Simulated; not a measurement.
# F6Rb2KTi, PBE: a self-consistent calculation at fixed positions

Program: an electronic-structure code (development build), plane waves with its own PAW datasets. The cell is a known structure type with other elements put in, at an estimated volume. It was generated, and needn't be a real material.

## Input

Lengths are in Å, energies in eV and positions fractional. Keys for the starting density, mixing and convergence are left out.

```yaml
crystal:
  lattice:
    - [0.0, 4.448344, 4.448344]
    - [4.448344, 0.0, 4.448344]
    - [4.448344, 4.448344, 0.0]
  atoms:
    - { symbol: F, position: [0.78, 0.22, 0.22] }
    - { symbol: F, position: [0.22, 0.78, 0.22] }
    - { symbol: F, position: [0.22, 0.78, 0.78] }
    - { symbol: F, position: [0.78, 0.22, 0.78] }
    - { symbol: F, position: [0.22, 0.22, 0.78] }
    - { symbol: F, position: [0.78, 0.78, 0.22] }
    - { symbol: Rb, position: [0.25, 0.25, 0.25] }
    - { symbol: Rb, position: [0.75, 0.75, 0.75] }
    - { symbol: K, position: [0.5, 0.5, 0.5] }
    - { symbol: Ti, position: [0.0, 0.0, 0.0] }
kpoints:
  mp_grid: { grid: [4, 4, 4], shift: [0.0, 0.0, 0.0] }
magnetization:
  spin_polarized: true
  magnetic_field: 93.0
scf:
  occupations: { method: fermi_dirac }
hamiltonian:
  pseudopotentials: { kind: paw }
  xc: pbe
basis:
  ecutwfc: 420
```

## Result

- Free energy: -15436.1139 eV per cell, -1543.6114 eV per atom (its zero depends on the PAW datasets)
- Energy extrapolated to zero smearing: -15436.0200 eV per cell
- Valence electrons: 81
- k-points at the start of the run: 8
- Spin: collinear
- Total spin moment of the cell: about 1.0 μB

Electrons near each atom are the smooth valence density's integral over a sphere (radii in Å: F 0.96, Rb 1.40, K 1.40, Ti 1.40). The spheres may overlap, only waves up to 11 Å⁻¹ are summed, and the values aren't ionic charges. The spin moments are the program's own, from other spheres that don't overlap.

| Atom | Electrons | Spin moment, μB |
|---|---|---|
| F 1 | 6.73 | 0.00 |
| F 2 | 6.73 | 0.00 |
| F 3 | 6.73 | 0.00 |
| F 4 | 6.73 | 0.00 |
| F 5 | 6.73 | 0.00 |
| F 6 | 6.73 | 0.00 |
| Rb 7 | 7.44 | 0.00 |
| Rb 8 | 7.44 | 0.00 |
| K 9 | 7.95 | 0.00 |
| Ti 10 | 11.80 | 0.70 |

Long-wave Fourier components of the smooth valence density, as its integral over the cell times exp(-iG·r), in electrons:

| h k l | d, Å | Re | Im |
|---|---|---|---|
| 0 0 1 | 5.136 | 9.92 | 0.00 |
| 0 1 0 | 5.136 | 9.92 | 0.00 |
| 1 0 0 | 5.136 | 9.92 | 0.00 |
| 1 1 1 | 5.136 | 9.92 | 0.00 |
| 0 1 1 | 4.448 | 17.4 | 0.00 |
| 1 0 1 | 4.448 | 17.4 | 0.00 |
| 1 1 0 | 4.448 | 17.4 | 0.00 |
| 0 1 -1 | 3.146 | 11.9 | 0.00 |
| 1 0 -1 | 3.146 | 11.9 | 0.00 |
| 1 1 2 | 3.146 | 11.9 | 0.00 |
| 1 -1 0 | 3.146 | 11.9 | 0.00 |
| 1 2 1 | 3.146 | 11.9 | 0.00 |
| 2 1 1 | 3.146 | 11.9 | 0.00 |
| 0 1 2 | 2.683 | 0.39 | 0.00 |

This state isn't known to be the ground state.
